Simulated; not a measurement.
# Co4Er6, r2SCAN: a self-consistent calculation at fixed positions

Program: an electronic-structure code (development build), plane waves with its own PAW datasets. The cell is a known structure type with other elements put in, then strained and with its atoms displaced. It was generated, and needn't be a real material.

## Input

Lengths are in Å, energies in eV and positions fractional. Keys for the starting density, mixing and convergence are left out.

```yaml
crystal:
  lattice:
    - [3.844019, 6.831265, -0.055676]
    - [-4.038561, 6.943584, -0.045327]
    - [-0.005166, -0.029109, 4.035373]
  atoms:
    - { symbol: Co, position: [0.988794, 0.988112, 0.994829] }
    - { symbol: Co, position: [0.005398, 0.002383, 0.514006] }
    - { symbol: Co, position: [0.336654, 0.345865, 0.2336] }
    - { symbol: Co, position: [0.672611, 0.663961, 0.738122] }
    - { symbol: Er, position: [0.370852, 0.709029, 0.228053] }
    - { symbol: Er, position: [0.287575, 0.100658, 0.731725] }
    - { symbol: Er, position: [0.889875, 0.376079, 0.291767] }
    - { symbol: Er, position: [0.619602, 0.282116, 0.742882] }
    - { symbol: Er, position: [0.691339, 0.92113, 0.229686] }
    - { symbol: Er, position: [0.113675, 0.593997, 0.742944] }
kpoints:
  mp_grid: { grid: [3, 3, 5], shift: [0.0, 0.0, 0.0] }
magnetization:
  spin_polarized: false
scf:
  occupations: { method: fermi_dirac }
  lower_state_search: standard
hamiltonian:
  pseudopotentials: { kind: paw }
  xc: r2scan
basis:
  ecutwfc: 500
```

## Result

- Free energy: -93104.5421 eV per cell, -9310.4542 eV per atom (its zero depends on the PAW datasets)
- Energy extrapolated to zero smearing: -93103.3827 eV per cell
- Valence electrons: 200
- k-points at the start of the run: 23
- Spin: not polarised

Electrons near each atom are the smooth valence density's integral over a sphere (radii in Å: Co 1.39, Er 1.40). The spheres may overlap, only waves up to 11 Å⁻¹ are summed, and the values aren't ionic charges.

| Atom | Electrons |
|---|---|
| Co 1 | 17.36 |
| Co 2 | 17.38 |
| Co 3 | 16.60 |
| Co 4 | 16.47 |
| Er 5 | 20.01 |
| Er 6 | 20.00 |
| Er 7 | 20.01 |
| Er 8 | 20.04 |
| Er 9 | 19.99 |
| Er 10 | 20.03 |

Long-wave Fourier components of the smooth valence density, as its integral over the cell times exp(-iG·r), in electrons:

| h k l | d, Å | Re | Im |
|---|---|---|---|
| 0 1 0 | 6.925 | 8.40 | -4.00 |
| 1 1 0 | 6.885 | 13.1 | 3.86 |
| 1 0 0 | 6.757 | 6.41 | -0.92 |
| 0 0 1 | 4.035 | -2.92 | 2.48 |
| 1 2 0 | 4.016 | 18.0 | 0.04 |
| 1 -1 0 | 3.940 | 14.4 | 4.41 |
| 2 1 0 | 3.918 | 27.2 | -3.20 |
| 1 1 -1 | 3.504 | 4.60 | 12.7 |
| 0 1 -1 | 3.494 | -2.00 | 6.79 |
| 1 0 -1 | 3.479 | -9.55 | -4.95 |
| 0 1 1 | 3.479 | 8.26 | 6.30 |
| 0 2 0 | 3.462 | 6.98 | 0.05 |
| 1 1 1 | 3.459 | -1.26 | 5.86 |
| 1 0 1 | 3.450 | -0.86 | 2.43 |

This state isn't known to be the ground state.
